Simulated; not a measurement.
# BaCl2, r2SCAN: a self-consistent calculation at fixed positions

Program: an electronic-structure code (development build), plane waves with its own PAW datasets. The system is an isolated atom, molecule or cluster in a periodic box.

## Input

Lengths are in Å, energies in eV and positions fractional. Keys for the starting density, mixing and convergence are left out.

```yaml
crystal:
  lattice:
    - [13.288691, 0.0, 0.0]
    - [0.0, 14.954309, 0.0]
    - [0.0, 0.0, 14.04908]
  atoms:
    - { symbol: Ba, position: [0.425648292, 0.450656709, 0.474547293] }
    - { symbol: Cl, position: [0.574351708, 0.378239394, 0.59738938] }
    - { symbol: Cl, position: [0.483388689, 0.621760606, 0.40261062] }
kpoints:
  mp_grid: { grid: [1, 1, 1], shift: [0.0, 0.0, 0.0] }
magnetization:
  spin_polarized: false
scf:
  occupations: { method: fermi_dirac }
  lower_state_search: "off"
hamiltonian:
  pseudopotentials: { kind: paw }
  xc: r2scan
basis:
  ecutwfc: 500
```

## Result

- Free energy: -8136.9597 eV per cell, -2712.3199 eV per atom (its zero depends on the PAW datasets)
- Energy extrapolated to zero smearing: -8136.9597 eV per cell
- Valence electrons: 24
- k-points at the start of the run: 1
- Spin: not polarised

Electrons near each atom are the smooth valence density's integral over a sphere (radii in Å: Ba 1.40, Cl 1.28). The spheres may overlap, only waves up to 11 Å⁻¹ are summed, and the values aren't ionic charges.

| Atom | Electrons |
|---|---|
| Ba 1 | 7.33 |
| Cl 2 | 6.20 |
| Cl 3 | 6.19 |

Long-wave Fourier components of the smooth valence density, as its integral over the cell times exp(-iG·r), in electrons:

| h k l | d, Å | Re | Im |
|---|---|---|---|
| 0 1 0 | 14.954 | -18.7 | -2.56 |
| 0 0 1 | 14.049 | -20.3 | -1.34 |
| 1 0 0 | 13.289 | -21.3 | -1.24 |
| 0 1 1 | 10.239 | 21.3 | 3.69 |
| 0 1 -1 | 10.239 | 10.7 | 1.18 |
| 1 1 0 | 9.933 | 18.2 | 3.39 |
| 1 -1 0 | 9.933 | 14.9 | -0.04 |
| 1 0 1 | 9.654 | 15.2 | 3.08 |
| 1 0 -1 | 9.654 | 20.8 | 0.03 |
| 1 1 1 | 8.111 | -17.9 | -3.84 |
| 1 1 -1 | 8.111 | -12.5 | -3.28 |
| 1 -1 1 | 8.111 | -6.10 | -2.54 |
| 1 -1 -1 | 8.111 | -19.9 | 2.25 |
| 0 2 0 | 7.477 | 6.74 | 4.30 |

This state isn't known to be the ground state.
